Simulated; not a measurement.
# WC, r2SCAN: a self-consistent calculation at fixed positions

Program: an electronic-structure code (development build), plane waves with its own PAW datasets. The cell matches entry 2102286 of the Crystallography Open Database, at 1.019 times its volume per atom.

## Input

Lengths are in Å, energies in eV and positions fractional. Keys for the starting density, mixing and convergence are left out.

```yaml
crystal:
  lattice:
    - [2.91936154, 0.0, 0.0]
    - [-1.45968077, 2.52824479, 0.0]
    - [0.0, 0.0, 2.84760531]
  atoms:
    - { symbol: W, position: [0.0, 0.0, 0.0] }
    - { symbol: C, position: [0.66667, 0.33333, 0.5] }
kpoints:
  mp_grid: { grid: [7, 7, 6], shift: [0.0, 0.0, 0.0] }
magnetization:
  spin_polarized: false
scf:
  occupations: { method: cold, width: 0.1473 }
  lower_state_search: "off"
hamiltonian:
  pseudopotentials: { kind: paw }
  xc: r2scan
basis:
  ecutwfc: 500
```

## Result

- Free energy: -10649.3125 eV per cell, -5324.6563 eV per atom (its zero depends on the PAW datasets)
- Energy extrapolated to zero smearing: -10649.3120 eV per cell
- Valence electrons: 18
- k-points at the start of the run: 32
- Spin: not polarised

Electrons near each atom are the smooth valence density's integral over a sphere (radii in Å: W 1.40, C 1.06). The spheres may overlap, only waves up to 11 Å⁻¹ are summed, and the values aren't ionic charges.

| Atom | Electrons |
|---|---|
| W 1 | 12.93 |
| C 2 | 4.08 |

Long-wave Fourier components of the smooth valence density, as its integral over the cell times exp(-iG·r), in electrons:

| h k l | d, Å | Re | Im |
|---|---|---|---|
| 0 0 1 | 2.848 | 4.64 | 0.00 |
| 0 1 0 | 2.528 | 4.88 | -1.63 |
| 1 0 0 | 2.528 | 4.88 | 1.63 |
| 1 -1 0 | 2.528 | 4.88 | -1.63 |
| 0 1 1 | 1.891 | 3.95 | 0.93 |
| 0 1 -1 | 1.891 | 3.95 | 0.93 |
| 1 0 1 | 1.891 | 3.95 | -0.93 |
| 1 0 -1 | 1.891 | 3.95 | -0.93 |
| 1 -1 1 | 1.891 | 3.95 | 0.93 |
| 1 -1 -1 | 1.891 | 3.95 | 0.93 |
| 1 1 0 | 1.460 | 2.09 | 0.00 |
| 1 -2 0 | 1.460 | 2.09 | 0.00 |
| 2 -1 0 | 1.460 | 2.09 | 0.00 |
| 0 0 2 | 1.424 | 1.89 | 0.00 |

This state isn't known to be the ground state.
